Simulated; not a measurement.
# SbAu3Rb, r2SCANh: a self-consistent calculation at fixed positions

Program: an electronic-structure code (development build), plane waves with its own PAW datasets. The system is an isolated atom, molecule or cluster in a periodic box.

## Input

Lengths are in Å, energies in eV and positions fractional. Keys for the starting density, mixing and convergence are left out.

```yaml
crystal:
  lattice:
    - [14.271379, 0.0, 0.0]
    - [0.0, 12.129901, 0.0]
    - [0.0, 0.0, 11.709258]
  atoms:
    - { symbol: Sb, position: [0.558041398, 0.499072622, 0.459013751], spin: 0.2 }
    - { symbol: Au, position: [0.678000357, 0.528107256, 0.629237125], spin: 0.2 }
    - { symbol: Au, position: [0.686684696, 0.631314734, 0.370762875], spin: 0.2 }
    - { symbol: Au, position: [0.699855204, 0.368685266, 0.407119333], spin: 0.2 }
    - { symbol: Rb, position: [0.300144796, 0.473342727, 0.433419437], spin: 0.2 }
kpoints:
  mp_grid: { grid: [1, 1, 1], shift: [0, 0, 0] }
magnetization:
  spin_polarized: true
scf:
  occupations: { method: gaussian, width: 0.0186 }
hamiltonian:
  pseudopotentials: { kind: paw }
  xc: r2scanh
basis:
  ecutwfc: 500
```

## Result

- Free energy: -49258.6658 eV per cell, -9851.7332 eV per atom (its zero depends on the PAW datasets)
- Valence electrons: 81
- k-points at the start of the run: 1
- Spin: collinear
- Total spin moment of the cell: about 1.0 μB

Electrons near each atom are the smooth valence density's integral over a sphere (radii in Å: Sb 1.40, Au 1.40, Rb 1.40). The spheres may overlap, only waves up to 11 Å⁻¹ are summed, and the values aren't ionic charges. The spin moments are the program's own, from other spheres that don't overlap.

| Atom | Electrons | Spin moment, μB |
|---|---|---|
| Sb 1 | 13.05 | 0.06 |
| Au 2 | 17.73 | 0.04 |
| Au 3 | 17.73 | 0.05 |
| Au 4 | 17.73 | 0.05 |
| Rb 5 | 7.43 | 0.06 |

Long-wave Fourier components of the smooth valence density, as its integral over the cell times exp(-iG·r), in electrons:

| h k l | d, Å | Re | Im |
|---|---|---|---|
| 1 0 0 | 14.271 | -37.6 | 49.3 |
| 0 1 0 | 12.130 | -65.7 | 1.82 |
| 0 0 1 | 11.709 | -62.1 | -17.1 |
| 1 1 0 | 9.242 | 28.3 | -38.6 |
| 1 -1 0 | 9.242 | 35.5 | -34.7 |
| 1 0 1 | 9.052 | 37.9 | -28.3 |
| 1 0 -1 | 9.052 | 21.8 | -41.8 |
| 0 1 1 | 8.425 | 50.3 | 10.3 |
| 0 1 -1 | 8.425 | 51.3 | -8.30 |
| 1 1 1 | 7.255 | -26.4 | 22.8 |
| 1 1 -1 | 7.255 | -23.1 | 30.1 |
| 1 -1 1 | 7.255 | -27.6 | 20.9 |
| 1 -1 -1 | 7.255 | -25.4 | 29.6 |
| 2 0 0 | 7.136 | -32.6 | -41.1 |

This state isn't known to be the ground state.
